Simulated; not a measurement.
# P2Na4Hg, PBE: a self-consistent calculation at fixed positions

Program: an electronic-structure code (development build), plane waves with its own PAW datasets. The cell is a crystal's, with a point defect. It was generated, and needn't be a real material.

## Input

Lengths are in Å, energies in eV and positions fractional. Keys for the starting density, mixing and convergence are left out.

```yaml
crystal:
  lattice:
    - [5.096118, -0.258654, -0.019674]
    - [-2.772061, 4.459858, -0.164827]
    - [0.116011, -3.228621, 8.883528]
  atoms:
    - { symbol: P, position: [0.207242, 0.412609, 0.623545] }
    - { symbol: Na, position: [0.796282, 0.580076, 0.375308] }
    - { symbol: Hg, position: [0.007291, 0.011066, 0.002457] }
    - { symbol: Na, position: [0.078958, 0.174053, 0.284554] }
    - { symbol: P, position: [0.906592, 0.821333, 0.723845] }
    - { symbol: Na, position: [0.398635, 0.810212, 0.209269] }
    - { symbol: Na, position: [0.594607, 0.193542, 0.795029] }
kpoints:
  mp_grid: { grid: [5, 5, 2], shift: [0.0, 0.0, 0.0] }
magnetization:
  spin_polarized: false
scf:
  occupations: { method: fermi_dirac }
  lower_state_search: "off"
hamiltonian:
  pseudopotentials: { kind: paw }
  xc: pbe
basis:
  ecutwfc: 420
```

## Result

- Free energy: -21268.4189 eV per cell, -3038.3456 eV per atom (its zero depends on the PAW datasets)
- Energy extrapolated to zero smearing: -21268.3706 eV per cell
- Valence electrons: 66
- k-points at the start of the run: 26
- Spin: not polarised

Electrons near each atom are the smooth valence density's integral over a sphere (radii in Å: P 1.39, Na 1.40, Hg 1.40). The spheres may overlap, only waves up to 11 Å⁻¹ are summed, and the values aren't ionic charges.

| Atom | Electrons |
|---|---|
| P 1 | 3.94 |
| Na 2 | 8.26 |
| Hg 3 | 18.66 |
| Na 4 | 8.52 |
| P 5 | 4.19 |
| Na 6 | 8.28 |
| Na 7 | 8.23 |

Long-wave Fourier components of the smooth valence density, as its integral over the cell times exp(-iG·r), in electrons:

| h k l | d, Å | Re | Im |
|---|---|---|---|
| 0 0 1 | 8.746 | 11.5 | -7.09 |
| 1 -1 0 | 4.492 | 14.9 | -1.71 |
| 0 0 2 | 4.373 | -6.77 | 6.22 |
| 1 -1 1 | 4.367 | 15.4 | -1.39 |
| 0 1 -1 | 4.302 | 14.8 | -2.04 |
| 1 0 0 | 4.104 | 15.1 | 1.35 |
| 1 0 -1 | 4.049 | 14.5 | 2.20 |
| 0 1 0 | 3.996 | 16.1 | -3.10 |
| 0 1 -2 | 3.738 | 0.59 | 5.98 |
| 1 -1 -1 | 3.705 | 1.94 | 6.95 |
| 1 -1 2 | 3.504 | 27.9 | 0.11 |
| 1 0 1 | 3.452 | 1.33 | -8.77 |
| 1 0 -2 | 3.357 | 27.0 | -1.05 |
| 0 1 1 | 3.204 | 26.5 | -1.24 |

This state isn't known to be the ground state.
